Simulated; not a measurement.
# Tm4S6, PBEsol: a self-consistent calculation at fixed positions

Program: an electronic-structure code (development build), plane waves with its own PAW datasets. The cell is disordered. It was generated, and needn't be a real material.

## Input

Lengths are in Å, energies in eV and positions fractional. Keys for the starting density, mixing and convergence are left out.

```yaml
crystal:
  lattice:
    - [6.437597, 0.721483, 0.17441]
    - [0.559272, 6.7232, 0.19186]
    - [-0.258744, 1.483103, 6.153981]
  atoms:
    - { symbol: Tm, position: [0.050729, 0.789298, 0.330262] }
    - { symbol: Tm, position: [0.394476, 0.107681, 0.870661] }
    - { symbol: Tm, position: [0.257602, 0.631081, 0.875492] }
    - { symbol: Tm, position: [0.670897, 0.479444, 0.543134] }
    - { symbol: S, position: [0.773668, 0.89892, 0.680527] }
    - { symbol: S, position: [0.60162, 0.307114, 0.162163] }
    - { symbol: S, position: [0.687993, 0.689045, 0.040829] }
    - { symbol: S, position: [0.925971, 0.36662, 0.969337] }
    - { symbol: S, position: [0.562792, 0.944701, 0.338721] }
    - { symbol: S, position: [0.045994, 0.137624, 0.546123] }
kpoints:
  mp_grid: { grid: [3, 3, 3], shift: [0.5, 0.0, 0.0] }
magnetization:
  spin_polarized: false
scf:
  occupations: { method: fermi_dirac }
  lower_state_search: "off"
hamiltonian:
  pseudopotentials: { kind: paw }
  xc: pbesol
basis:
  ecutwfc: 420
```

## Result

- Free energy: -56495.7484 eV per cell, -5649.5748 eV per atom (its zero depends on the PAW datasets)
- Energy extrapolated to zero smearing: -56494.9803 eV per cell
- Valence electrons: 128
- k-points at the start of the run: 14
- Spin: not polarised

Electrons near each atom are the smooth valence density's integral over a sphere (radii in Å: Tm 1.40, S 1.32). The spheres may overlap, only waves up to 11 Å⁻¹ are summed, and the values aren't ionic charges.

| Atom | Electrons |
|---|---|
| Tm 1 | 20.76 |
| Tm 2 | 20.77 |
| Tm 3 | 20.81 |
| Tm 4 | 20.78 |
| S 5 | 5.16 |
| S 6 | 5.18 |
| S 7 | 5.17 |
| S 8 | 5.16 |
| S 9 | 5.17 |
| S 10 | 5.13 |

Long-wave Fourier components of the smooth valence density, as its integral over the cell times exp(-iG·r), in electrons:

| h k l | d, Å | Re | Im |
|---|---|---|---|
| 0 1 0 | 6.393 | -8.32 | 16.5 |
| 1 0 0 | 6.352 | -7.92 | -6.40 |
| 0 0 1 | 6.117 | 1.72 | 14.1 |
| 0 1 1 | 5.137 | 19.4 | -11.1 |
| 1 1 0 | 5.030 | 11.9 | 8.32 |
| 1 0 -1 | 4.498 | -25.3 | -8.54 |
| 1 0 1 | 4.320 | 0.25 | -49.0 |
| 1 1 1 | 4.263 | -9.68 | 2.84 |
| 1 -1 0 | 4.117 | -9.26 | -34.5 |
| 0 1 -1 | 3.938 | -7.02 | 1.10 |
| 1 -1 -1 | 3.771 | -8.74 | 21.2 |
| 1 1 -1 | 3.593 | -25.7 | 20.4 |
| 0 2 0 | 3.196 | 1.71 | -15.7 |
| 0 2 1 | 3.195 | 18.0 | -8.02 |

This state isn't known to be the ground state.
